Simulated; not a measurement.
# Bi4S3, Hartree-Fock: a self-consistent calculation at fixed positions

Program: an electronic-structure code (development build), plane waves with its own PAW datasets. The cell is strained, with displaced atoms. It was generated, and needn't be a real material.

## Input

Lengths are in Å, energies in eV and positions fractional. Keys for the starting density, mixing and convergence are left out.

```yaml
crystal:
  lattice:
    - [1.924364, 3.505557, 0.010826]
    - [-2.201278, 3.665434, 0.0645]
    - [-0.07665, -2.253435, 13.212019]
  atoms:
    - { symbol: Bi, position: [0.195053, 0.120876, 0.436258] }
    - { symbol: Bi, position: [0.870293, 0.876333, 0.558461] }
    - { symbol: Bi, position: [0.254815, 0.261821, 0.861581] }
    - { symbol: Bi, position: [0.709953, 0.699631, 0.145082] }
    - { symbol: S, position: [0.057883, 0.962583, 0.011504] }
    - { symbol: S, position: [0.499431, 0.475633, 0.268509] }
    - { symbol: S, position: [0.614611, 0.593046, 0.728945] }
kpoints:
  mp_grid: { grid: [4, 3, 1], shift: [0, 0, 0] }
magnetization:
  spin_polarized: false
scf:
  occupations: { method: gaussian, width: 0.0375 }
hamiltonian:
  pseudopotentials: { kind: paw }
  xc: hf
basis:
  ecutwfc: 420
```

## Result

The hybrid ran on the mesh above. Its free energy and density were then corrected to a 5×5×2 mesh, by adding the change that a PBE run showed between the two meshes.

- Free energy: -51701.8384 eV per cell, -7385.9769 eV per atom (its zero depends on the PAW datasets)
- Valence electrons: 78
- k-points at the start of the run: 7
- Spin: not polarised

Electrons near each atom are the smooth valence density's integral over a sphere (radii in Å: Bi 1.40, S 1.32). The spheres may overlap, only waves up to 11 Å⁻¹ are summed, and the values aren't ionic charges.

| Atom | Electrons |
|---|---|
| Bi 1 | 12.93 |
| Bi 2 | 12.95 |
| Bi 3 | 12.41 |
| Bi 4 | 12.54 |
| S 5 | 5.34 |
| S 6 | 5.34 |
| S 7 | 5.17 |

Long-wave Fourier components of the smooth valence density, as its integral over the cell times exp(-iG·r), in electrons:

| h k l | d, Å | Re | Im |
|---|---|---|---|
| 0 0 1 | 13.232 | -4.46 | -1.26 |
| 0 0 2 | 6.616 | 8.41 | -0.11 |
| 0 0 3 | 4.411 | -20.5 | -0.09 |
| 0 1 0 | 3.687 | 7.17 | 1.95 |
| 0 1 -1 | 3.609 | -17.3 | -1.88 |
| 1 1 -1 | 3.556 | 3.60 | -1.10 |
| 1 1 0 | 3.532 | -13.1 | -6.10 |
| 0 1 1 | 3.497 | -3.86 | 1.66 |
| 1 0 0 | 3.438 | 4.26 | -1.22 |
| 1 0 -1 | 3.410 | -12.1 | -3.24 |
| 1 1 -2 | 3.344 | -5.65 | 7.76 |
| 0 0 4 | 3.308 | -6.38 | 0.61 |
| 0 1 -2 | 3.308 | -7.11 | -2.57 |
| 1 1 1 | 3.285 | -11.0 | -5.04 |

This state isn't known to be the ground state.
